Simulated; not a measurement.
# Lu2Ge2Al, a composed functional: a self-consistent calculation at fixed positions

Program: an electronic-structure code (development build), plane waves with its own PAW datasets. The cell is a known structure type with other elements put in, then strained and with its atoms displaced. It was generated, and needn't be a real material.

## Input

Lengths are in Å, energies in eV and positions fractional. Keys for the starting density, mixing and convergence are left out.

```yaml
crystal:
  lattice:
    - [-0.006399, 0.000721, 4.143183]
    - [4.345434, -2.932408, 2.064351]
    - [4.346437, 2.924387, -2.077812]
  atoms:
    - { symbol: Lu, position: [0.433415, 0.771652, 0.692032] }
    - { symbol: Lu, position: [0.502052, 0.275673, 0.279186] }
    - { symbol: Ge, position: [0.874615, 0.715577, 0.358068] }
    - { symbol: Ge, position: [0.096947, 0.32721, 0.741327] }
    - { symbol: Al, position: [0.998549, 0.026059, 0.0105] }
kpoints:
  mp_grid: { grid: [3, 2, 2], shift: [0, 0, 0] }
magnetization:
  spin_polarized: false
scf:
  occupations: { method: cold, width: 0.1614 }
hamiltonian:
  pseudopotentials: { kind: paw }
  xc: { preset: r2scan0, exx: 0.305 }
basis:
  ecutwfc: 500
```

## Result

The hybrid ran on the mesh above. Its free energy and density were then corrected to a 5×4×4 mesh, by adding the change that an r2SCAN run showed between the two meshes.

- Free energy: -38621.8870 eV per cell, -7724.3774 eV per atom (its zero depends on the PAW datasets)
- Valence electrons: 81
- k-points at the start of the run: 8
- Spin: not polarised

Electrons near each atom are the smooth valence density's integral over a sphere (radii in Å: Lu 1.40, Ge 1.40, Al 1.40). The spheres may overlap, only waves up to 11 Å⁻¹ are summed, and the values aren't ionic charges.

| Atom | Electrons |
|---|---|
| Lu 1 | 22.89 |
| Lu 2 | 22.83 |
| Ge 3 | 13.24 |
| Ge 4 | 13.31 |
| Al 5 | 2.12 |

Long-wave Fourier components of the smooth valence density, as its integral over the cell times exp(-iG·r), in electrons:

| h k l | d, Å | Re | Im |
|---|---|---|---|
| 0 1 0 | 4.862 | -7.01 | 0.92 |
| 0 0 1 | 4.853 | -17.9 | 1.48 |
| 0 1 1 | 4.346 | -16.9 | -8.06 |
| 1 0 -1 | 3.744 | -14.3 | -7.12 |
| 1 1 0 | 3.736 | -9.14 | 1.15 |
| 1 0 0 | 3.383 | -18.4 | -5.82 |
| 1 1 -1 | 3.382 | -38.9 | 0.39 |
| 0 1 -1 | 2.929 | 17.9 | -10.4 |
| 1 -1 -1 | 2.674 | 42.7 | 15.2 |
| 1 0 -2 | 2.671 | 28.4 | -1.03 |
| 1 2 0 | 2.667 | 27.9 | -2.42 |
| 1 1 1 | 2.665 | 40.8 | -0.98 |
| 0 2 1 | 2.599 | 4.22 | 1.20 |
| 0 1 2 | 2.595 | 11.9 | 5.10 |

This state isn't known to be the ground state.
